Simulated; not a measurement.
# K8Zn2As4, PBE: a self-consistent calculation at fixed positions

Program: an electronic-structure code (development build), plane waves with its own PAW datasets. The cell is a slab in vacuum. It was generated, and needn't be a real material.

## Input

Lengths are in Å, energies in eV and positions fractional. Keys for the starting density, mixing and convergence are left out.

```yaml
crystal:
  lattice:
    - [5.770798, 0.0, 0.0]
    - [2.441968, -9.101818, 0.0]
    - [0.0, 0.0, 18.897157]
  atoms:
    - { symbol: K, position: [0.017352, 0.67262, 0.136397] }
    - { symbol: K, position: [0.453561, 0.769611, 0.397164] }
    - { symbol: K, position: [0.647897, 0.482219, 0.234868] }
    - { symbol: K, position: [0.105435, 0.573635, 0.488628] }
    - { symbol: K, position: [0.751191, 0.193426, 0.082258] }
    - { symbol: K, position: [0.221084, 0.296329, 0.349789] }
    - { symbol: K, position: [0.452703, 0.835186, 0.01752] }
    - { symbol: K, position: [0.865072, 0.949288, 0.292323] }
    - { symbol: Zn, position: [0.333782, 0.054314, 0.185314] }
    - { symbol: Zn, position: [0.827823, 0.14869, 0.440874] }
    - { symbol: As, position: [0.21574, 0.301759, 0.168015] }
    - { symbol: As, position: [0.631842, 0.418385, 0.412434] }
    - { symbol: As, position: [0.453997, 0.807019, 0.202674] }
    - { symbol: As, position: [0.888368, 0.900431, 0.454138] }
kpoints:
  mp_grid: { grid: [3, 2, 1], shift: [0.0, 0.0, 0.0] }
magnetization:
  spin_polarized: false
scf:
  occupations: { method: fermi_dirac }
  lower_state_search: "off"
hamiltonian:
  pseudopotentials: { kind: paw }
  xc: pbe
basis:
  ecutwfc: 420
```

## Result

- Free energy: -38368.2067 eV per cell, -2740.5862 eV per atom (its zero depends on the PAW datasets)
- Energy extrapolated to zero smearing: -38368.0919 eV per cell
- Valence electrons: 156
- k-points at the start of the run: 4
- Spin: not polarised

Electrons near each atom are the smooth valence density's integral over a sphere (radii in Å: K 1.40, Zn 1.40, As 1.40). The spheres may overlap, only waves up to 11 Å⁻¹ are summed, and the values aren't ionic charges.

| Atom | Electrons |
|---|---|
| K 1 | 7.83 |
| K 2 | 7.85 |
| K 3 | 7.86 |
| K 4 | 7.83 |
| K 5 | 7.81 |
| K 6 | 7.85 |
| K 7 | 7.80 |
| K 8 | 7.85 |
| Zn 9 | 11.40 |
| Zn 10 | 11.19 |
| As 11 | 14.01 |
| As 12 | 13.93 |
| As 13 | 14.05 |
| As 14 | 14.02 |

Long-wave Fourier components of the smooth valence density, as its integral over the cell times exp(-iG·r), in electrons:

| h k l | d, Å | Re | Im |
|---|---|---|---|
| 0 0 1 | 18.897 | -22.1 | -96.8 |
| 0 0 2 | 9.449 | 3.48 | 2.05 |
| 0 1 0 | 9.102 | 11.4 | 0.29 |
| 0 1 1 | 8.200 | 1.29 | -5.41 |
| 0 1 -1 | 8.200 | 9.87 | 7.28 |
| 0 1 2 | 6.555 | 1.65 | 0.50 |
| 0 1 -2 | 6.555 | 0.33 | 7.50 |
| 0 0 3 | 6.299 | -40.8 | -33.9 |
| 1 0 0 | 5.574 | -8.30 | 3.70 |
| 1 1 0 | 5.420 | 5.19 | -4.64 |
| 1 0 1 | 5.346 | -21.6 | -11.2 |
| 1 0 -1 | 5.346 | -9.53 | -35.9 |
| 1 1 1 | 5.210 | -37.1 | -14.8 |
| 1 1 -1 | 5.210 | -12.9 | -24.7 |

This state isn't known to be the ground state.
